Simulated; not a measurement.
# Be2Nd2Sb2, r2SCAN: a self-consistent calculation at fixed positions

Program: an electronic-structure code (development build), plane waves with its own PAW datasets. The cell is a known structure type with other elements put in, then strained and with its atoms displaced. It was generated, and needn't be a real material.

## Input

Lengths are in Å, energies in eV and positions fractional. Keys for the starting density, mixing and convergence are left out.

```yaml
crystal:
  lattice:
    - [4.530449, 0.042977, 0.055909]
    - [-2.228005, 3.861124, 0.028305]
    - [0.0907, 0.105388, 7.405696]
  atoms:
    - { symbol: Be, position: [0.344537, 0.686011, 0.987146] }
    - { symbol: Be, position: [0.681331, 0.336933, 0.50505] }
    - { symbol: Nd, position: [0.006999, 0.992669, 0.161877] }
    - { symbol: Nd, position: [0.01501, 0.008125, 0.659755] }
    - { symbol: Sb, position: [0.338043, 0.673169, 0.396476] }
    - { symbol: Sb, position: [0.668659, 0.326007, 0.897072] }
kpoints:
  mp_grid: { grid: [5, 5, 3], shift: [0.0, 0.0, 0.0] }
magnetization:
  spin_polarized: false
scf:
  occupations: { method: fermi_dirac }
  lower_state_search: standard
hamiltonian:
  pseudopotentials: { kind: paw }
  xc: r2scan
basis:
  ecutwfc: 500
```

## Result

- Free energy: -27872.1872 eV per cell, -4645.3645 eV per atom (its zero depends on the PAW datasets)
- Energy extrapolated to zero smearing: -27871.8413 eV per cell
- Valence electrons: 62
- k-points at the start of the run: 38
- Spin: not polarised

Electrons near each atom are the smooth valence density's integral over a sphere (radii in Å: Be 1.31, Nd 1.40, Sb 1.40). The spheres may overlap, only waves up to 11 Å⁻¹ are summed, and the values aren't ionic charges.

| Atom | Electrons |
|---|---|
| Be 1 | 1.67 |
| Be 2 | 1.67 |
| Nd 3 | 11.65 |
| Nd 4 | 11.66 |
| Sb 5 | 13.26 |
| Sb 6 | 13.27 |

Long-wave Fourier components of the smooth valence density, as its integral over the cell times exp(-iG·r), in electrons:

| h k l | d, Å | Re | Im |
|---|---|---|---|
| 0 0 1 | 7.402 | -0.12 | 0.06 |
| 1 0 0 | 3.944 | 5.49 | -0.93 |
| 0 1 0 | 3.881 | 6.45 | 0.00 |
| 1 -1 0 | 3.881 | 4.75 | -0.88 |
| 0 0 2 | 3.701 | 0.22 | 5.15 |
| 1 0 1 | 3.533 | -10.1 | 12.8 |
| 0 1 1 | 3.478 | 11.4 | -12.4 |
| 1 -1 1 | 3.446 | 9.39 | -12.7 |
| 1 0 -1 | 3.430 | 10.1 | 12.4 |
| 1 -1 -1 | 3.428 | -10.2 | -12.0 |
| 0 1 -1 | 3.398 | -11.1 | -12.1 |
| 1 0 2 | 2.748 | -8.46 | -17.9 |
| 0 1 2 | 2.717 | -7.43 | -17.4 |
| 1 -1 2 | 2.687 | -8.52 | -17.9 |

This state isn't known to be the ground state.
